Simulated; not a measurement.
# Cu2S2, PBE +U: a self-consistent calculation at fixed positions

Program: an electronic-structure code (development build), plane waves with its own PAW datasets. The cell is a known structure type with other elements put in, at an estimated volume. It was generated, and needn't be a real material.

## Input

Lengths are in Å, energies in eV and positions fractional. Keys for the starting density, mixing and convergence are left out.

```yaml
crystal:
  lattice:
    - [5.11628753, 2.55814376, 2.55814376]
    - [2.55814376, 5.11628753, 2.55814376]
    - [2.55814376, 2.55814376, 5.11628753]
  atoms:
    - { symbol: Cu, position: [0.0, 0.0, 0.0], spin: 1.0 }
    - { symbol: Cu, position: [0.5, 0.5, 0.5], spin: 1.0 }
    - { symbol: S, position: [0.25, 0.25, 0.25] }
    - { symbol: S, position: [0.75, 0.75, 0.75] }
kpoints:
  mp_grid: { grid: [6, 6, 6], shift: [0.5, 0.5, 0.5] }
magnetization:
  spin_polarized: true
scf:
  occupations: { method: gaussian, width: 0.0524 }
hamiltonian:
  pseudopotentials: { kind: paw }
  xc: pbe
  hubbard:
    projectors: all-electron-ortho-atomic
    sites: [{ species: Cu, l: d, u_eff: 1.89 }]
basis:
  ecutwfc: 420
```

## Result

- Free energy: -15053.8313 eV per cell, -3763.4578 eV per atom (its zero depends on the PAW datasets)
- Energy extrapolated to zero smearing: -15053.8295 eV per cell
- Valence electrons: 50
- k-points at the start of the run: 28
- Spin: collinear, with every site's spin moment under 0.01 μB

Electrons near each atom are the smooth valence density's integral over a sphere (radii in Å: Cu 1.40, S 1.32). The spheres may overlap, only waves up to 11 Å⁻¹ are summed, and the values aren't ionic charges.

| Atom | Electrons |
|---|---|
| Cu 1 | 18.29 |
| Cu 2 | 18.29 |
| S 3 | 5.24 |
| S 4 | 5.24 |

Long-wave Fourier components of the smooth valence density, as its integral over the cell times exp(-iG·r), in electrons:

| h k l | d, Å | Re | Im |
|---|---|---|---|
| 0 1 1 | 2.954 | 23.8 | 0.00 |
| 1 0 1 | 2.954 | 23.8 | 0.00 |
| 1 1 0 | 2.954 | 23.8 | 0.00 |
| 2 2 2 | 2.954 | 23.8 | 0.00 |
| 1 1 2 | 2.558 | 30.5 | 0.00 |
| 1 2 1 | 2.558 | 30.5 | 0.00 |
| 2 1 1 | 2.558 | 30.5 | 0.00 |
| 0 1 -1 | 1.809 | 21.8 | 0.00 |
| 1 0 -1 | 1.809 | 21.8 | 0.00 |
| 1 -1 0 | 1.809 | 21.8 | 0.00 |
| 2 3 3 | 1.809 | 21.9 | 0.00 |
| 3 2 3 | 1.809 | 21.9 | 0.00 |
| 3 3 2 | 1.809 | 21.9 | 0.00 |
| 0 0 2 | 1.543 | 17.8 | 0.00 |

This state isn't known to be the ground state.
